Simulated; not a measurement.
# Y2Cu2, PBE: a self-consistent calculation at fixed positions

Program: an electronic-structure code (development build), plane waves with its own PAW datasets. The cell is disordered. It was generated, and needn't be a real material.

## Input

Lengths are in Å, energies in eV and positions fractional. Keys for the starting density, mixing and convergence are left out.

```yaml
crystal:
  lattice:
    - [4.089229, 0.296693, -0.736372]
    - [-0.086861, 5.01995, -1.050709]
    - [0.208417, -0.674328, 4.586596]
  atoms:
    - { symbol: "Y", position: [0.228535, 0.259008, 0.301822] }
    - { symbol: "Y", position: [0.140343, 0.863712, 0.638625] }
    - { symbol: Cu, position: [0.642845, 0.24697, 0.874892] }
    - { symbol: Cu, position: [0.787516, 0.737907, 0.042987] }
kpoints:
  mp_grid: { grid: [5, 4, 4], shift: [0.0, 0.0, 0.5] }
magnetization:
  spin_polarized: false
scf:
  occupations: { method: fermi_dirac }
  lower_state_search: "off"
hamiltonian:
  pseudopotentials: { kind: paw }
  xc: pbe
basis:
  ecutwfc: 420
```

## Result

- Free energy: -20946.3905 eV per cell, -5236.5976 eV per atom (its zero depends on the PAW datasets)
- Energy extrapolated to zero smearing: -20946.3288 eV per cell
- Valence electrons: 60
- k-points at the start of the run: 40
- Spin: not polarised

Electrons near each atom are the smooth valence density's integral over a sphere (radii in Å: Y 1.40, Cu 1.40). The spheres may overlap, only waves up to 11 Å⁻¹ are summed, and the values aren't ionic charges.

| Atom | Electrons |
|---|---|
| Y 1 | 8.93 |
| Y 2 | 9.01 |
| Cu 3 | 18.51 |
| Cu 4 | 18.35 |

Long-wave Fourier components of the smooth valence density, as its integral over the cell times exp(-iG·r), in electrons:

| h k l | d, Å | Re | Im |
|---|---|---|---|
| 0 1 0 | 4.809 | 3.77 | -1.94 |
| 0 0 1 | 4.325 | 20.7 | 5.99 |
| 1 0 0 | 4.120 | -0.91 | 16.2 |
| 0 1 -1 | 3.945 | -9.10 | -1.38 |
| 1 1 0 | 3.199 | -3.27 | 11.4 |
| 1 0 -1 | 3.176 | 0.60 | 32.2 |
| 1 1 -1 | 3.078 | -1.42 | -11.9 |
| 1 -1 0 | 3.063 | 6.67 | -17.7 |
| 1 0 1 | 2.822 | -11.0 | 19.5 |
| 0 1 1 | 2.782 | 3.76 | 5.90 |
| 1 -1 1 | 2.665 | 12.9 | -23.2 |
| 0 2 -1 | 2.488 | -17.3 | -2.66 |
| 0 2 0 | 2.405 | -30.0 | 1.83 |
| 1 -1 -1 | 2.362 | -4.24 | 7.42 |

This state isn't known to be the ground state.
